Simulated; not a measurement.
# F4K2Au, r2SCAN: a self-consistent calculation at fixed positions

Program: an electronic-structure code (development build), plane waves with its own PAW datasets. The cell is a known structure type with other elements put in, then strained and with its atoms displaced. It was generated, and needn't be a real material.

## Input

Lengths are in Å, energies in eV and positions fractional. Keys for the starting density, mixing and convergence are left out.

```yaml
crystal:
  lattice:
    - [0.005036, 4.181071, -0.005092]
    - [4.167822, 0.005036, 0.003266]
    - [2.081416, 2.10087, -6.369571]
  atoms:
    - { symbol: F, position: [0.97248, 0.445263, 0.030565] }
    - { symbol: F, position: [0.533182, 0.980369, 0.957799] }
    - { symbol: K, position: [0.355796, 0.34537, 0.304934] }
    - { symbol: K, position: [0.659319, 0.65625, 0.691842] }
    - { symbol: Au, position: [0.058331, 0.996553, 0.009225] }
    - { symbol: F, position: [0.210603, 0.17651, 0.674823] }
    - { symbol: F, position: [0.861457, 0.838703, 0.305085] }
kpoints:
  mp_grid: { grid: [5, 5, 3], shift: [0.5, 0.5, 0.0] }
magnetization:
  spin_polarized: false
scf:
  occupations: { method: fermi_dirac }
  lower_state_search: "off"
hamiltonian:
  pseudopotentials: { kind: paw }
  xc: r2scan
basis:
  ecutwfc: 500
```

## Result

- Free energy: -19488.0796 eV per cell, -2784.0114 eV per atom (its zero depends on the PAW datasets)
- Energy extrapolated to zero smearing: -19488.0310 eV per cell
- Valence electrons: 65
- k-points at the start of the run: 38
- Spin: not polarised

Electrons near each atom are the smooth valence density's integral over a sphere (radii in Å: F 0.96, K 1.40, Au 1.40). The spheres may overlap, only waves up to 11 Å⁻¹ are summed, and the values aren't ionic charges.

| Atom | Electrons |
|---|---|
| F 1 | 6.79 |
| F 2 | 6.82 |
| K 3 | 7.87 |
| K 4 | 7.86 |
| Au 5 | 18.45 |
| F 6 | 6.73 |
| F 7 | 6.81 |

Long-wave Fourier components of the smooth valence density, as its integral over the cell times exp(-iG·r), in electrons:

| h k l | d, Å | Re | Im |
|---|---|---|---|
| 0 0 1 | 6.369 | 19.3 | -0.83 |
| 1 0 1 | 3.975 | 13.6 | -7.27 |
| 1 0 0 | 3.970 | 11.5 | -3.62 |
| 0 1 0 | 3.963 | 13.5 | -1.28 |
| 0 1 1 | 3.959 | 14.0 | 1.06 |
| 0 0 2 | 3.184 | 6.61 | -1.87 |
| 1 0 2 | 2.983 | 9.61 | -7.47 |
| 0 1 -1 | 2.977 | 11.2 | -1.57 |
| 1 0 -1 | 2.975 | 10.5 | 3.54 |
| 0 1 2 | 2.972 | 9.43 | 1.83 |
| 1 1 1 | 2.955 | 20.6 | -9.88 |
| 1 -1 0 | 2.948 | 20.9 | -4.03 |
| 1 1 2 | 2.681 | -5.90 | -7.07 |
| 1 1 0 | 2.680 | -8.49 | -3.90 |

This state isn't known to be the ground state.
